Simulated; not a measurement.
# Ba2I2Ni2, ωPBEh: a self-consistent calculation at fixed positions

Program: an electronic-structure code (development build), plane waves with its own PAW datasets. The cell is a known structure type with other elements put in, then strained and with its atoms displaced. It was generated, and needn't be a real material.

## Input

Lengths are in Å, energies in eV and positions fractional. Keys for the starting density, mixing and convergence are left out.

```yaml
crystal:
  lattice:
    - [4.701875, 0.000154, -0.007948]
    - [0.000154, 4.683776, -0.014474]
    - [-0.013597, -0.024762, 8.028879]
  atoms:
    - { symbol: Ba, position: [0.245058, 0.264561, 0.172058] }
    - { symbol: Ba, position: [0.728774, 0.74314, 0.829341] }
    - { symbol: I, position: [0.236255, 0.243606, 0.66609] }
    - { symbol: I, position: [0.746669, 0.751543, 0.364786] }
    - { symbol: Ni, position: [0.732975, 0.269588, 0.00936] }
    - { symbol: Ni, position: [0.260531, 0.744503, 0.008165] }
kpoints:
  mp_grid: { grid: [2, 2, 1], shift: [0, 0, 0] }
magnetization:
  spin_polarized: false
scf:
  occupations: { method: fermi_dirac }
hamiltonian:
  pseudopotentials: { kind: paw }
  xc: wpbeh
basis:
  ecutwfc: 420
```

## Result

The hybrid ran on the mesh above. Its free energy and density were then corrected to a 4×4×3 mesh, by adding the change that a PBE run showed between the two meshes.

- Free energy: -38604.8892 eV per cell, -6434.1482 eV per atom (its zero depends on the PAW datasets)
- Valence electrons: 90
- k-points at the start of the run: 4
- Spin: not polarised

Electrons near each atom are the smooth valence density's integral over a sphere (radii in Å: Ba 1.40, I 1.40, Ni 1.38). The spheres may overlap, only waves up to 11 Å⁻¹ are summed, and the values aren't ionic charges.

| Atom | Electrons |
|---|---|
| Ba 1 | 7.52 |
| Ba 2 | 7.49 |
| I 3 | 15.11 |
| I 4 | 15.11 |
| Ni 5 | 17.57 |
| Ni 6 | 17.58 |

Long-wave Fourier components of the smooth valence density, as its integral over the cell times exp(-iG·r), in electrons:

| h k l | d, Å | Re | Im |
|---|---|---|---|
| 0 0 1 | 8.029 | 24.1 | -0.18 |
| 1 0 0 | 4.702 | -2.52 | -0.03 |
| 0 1 0 | 4.684 | -2.67 | 0.17 |
| 1 0 -1 | 4.063 | -14.5 | -2.58 |
| 0 1 -1 | 4.056 | -14.0 | -2.54 |
| 1 0 1 | 4.051 | 7.86 | -1.53 |
| 0 1 1 | 4.035 | 7.86 | -1.12 |
| 0 0 2 | 4.014 | 17.1 | -1.80 |
| 1 1 0 | 3.318 | -1.11 | -2.66 |
| 1 -1 0 | 3.318 | 1.65 | -0.13 |
| 1 1 -1 | 3.074 | 34.6 | 2.46 |
| 1 -1 1 | 3.069 | -36.1 | 0.83 |
| 1 -1 -1 | 3.064 | -35.7 | -4.53 |
| 1 1 1 | 3.059 | 38.0 | -2.71 |

This state isn't known to be the ground state.
